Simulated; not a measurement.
# C3NPSiH10, revPBE: a self-consistent calculation at fixed positions

Program: an electronic-structure code (development build), plane waves with its own PAW datasets. The system is an isolated atom, molecule or cluster in a periodic box.

## Input

Lengths are in Å, energies in eV and positions fractional. Keys for the starting density, mixing and convergence are left out.

```yaml
crystal:
  lattice:
    - [16.048014, 0.0, 0.0]
    - [0.0, 15.018713, 0.0]
    - [0.0, 0.0, 14.894504]
  atoms:
    - { symbol: C, position: [0.576824836, 0.524794019, 0.543242364] }
    - { symbol: "N", position: [0.625057944, 0.473878959, 0.492354404] }
    - { symbol: C, position: [0.589958591, 0.620611158, 0.542743889] }
    - { symbol: P, position: [0.495026948, 0.471919316, 0.604695485] }
    - { symbol: C, position: [0.456788461, 0.384277733, 0.518667808] }
    - { symbol: Si, position: [0.408814137, 0.460456908, 0.430880665] }
    - { symbol: H, position: [0.675262525, 0.503016749, 0.45329161] }
    - { symbol: H, position: [0.662058083, 0.631187478, 0.545258693] }
    - { symbol: H, position: [0.561990687, 0.653006797, 0.480317906] }
    - { symbol: H, position: [0.563380659, 0.644181415, 0.604534919] }
    - { symbol: H, position: [0.540356735, 0.405632907, 0.650113137] }
    - { symbol: H, position: [0.414929914, 0.346993203, 0.548617937] }
    - { symbol: H, position: [0.511153805, 0.361431603, 0.491449508] }
    - { symbol: H, position: [0.408461839, 0.410735068, 0.349886863] }
    - { symbol: H, position: [0.44981486, 0.537619461, 0.41642379] }
    - { symbol: H, position: [0.324737475, 0.478910779, 0.455307303] }
kpoints:
  mp_grid: { grid: [1, 1, 1], shift: [0.0, 0.0, 0.0] }
magnetization:
  spin_polarized: false
scf:
  occupations: { method: fixed }
  lower_state_search: "off"
hamiltonian:
  pseudopotentials: { kind: paw }
  xc: revpbe
basis:
  ecutwfc: 420
```

## Result

- Free energy: -2695.6610 eV per cell, -168.4788 eV per atom (its zero depends on the PAW datasets)
- Valence electrons: 36
- k-points at the start of the run: 1
- Spin: not polarised

Electrons near each atom are the smooth valence density's integral over a sphere (radii in Å: C 1.06, N 1.02, P 1.39, Si 1.40, H 0.66). The spheres may overlap, only waves up to 11 Å⁻¹ are summed, and the values aren't ionic charges.

| Atom | Electrons |
|---|---|
| C 1 | 4.73 |
| N 2 | 5.23 |
| C 3 | 4.63 |
| P 4 | 5.23 |
| C 5 | 4.54 |
| Si 6 | 4.41 |
| H 7 | 0.85 |
| H 8 | 0.79 |
| H 9 | 0.81 |
| H 10 | 0.90 |
| H 11 | 0.76 |
| H 12 | 1.01 |
| H 13 | 0.96 |
| H 14 | 0.78 |
| H 15 | 0.82 |
| H 16 | 0.77 |

Long-wave Fourier components of the smooth valence density, as its integral over the cell times exp(-iG·r), in electrons:

| h k l | d, Å | Re | Im |
|---|---|---|---|
| 1 0 0 | 16.048 | -29.9 | 4.64 |
| 0 1 0 | 15.019 | -30.5 | -2.20 |
| 0 0 1 | 14.895 | -32.0 | 3.59 |
| 1 1 0 | 10.966 | 21.2 | -1.67 |
| 1 -1 0 | 10.966 | 29.1 | -6.25 |
| 1 0 1 | 10.917 | 23.9 | -8.52 |
| 1 0 -1 | 10.917 | 28.9 | -1.06 |
| 0 1 1 | 10.576 | 26.3 | -1.05 |
| 0 1 -1 | 10.576 | 27.9 | 4.46 |
| 1 1 1 | 8.831 | -16.0 | 4.87 |
| 1 1 -1 | 8.831 | -21.1 | -0.26 |
| 1 -1 1 | 8.831 | -24.0 | 9.38 |
| 1 -1 -1 | 8.831 | -27.4 | 2.55 |
| 2 0 0 | 8.024 | 15.7 | -6.34 |

This state isn't known to be the ground state.
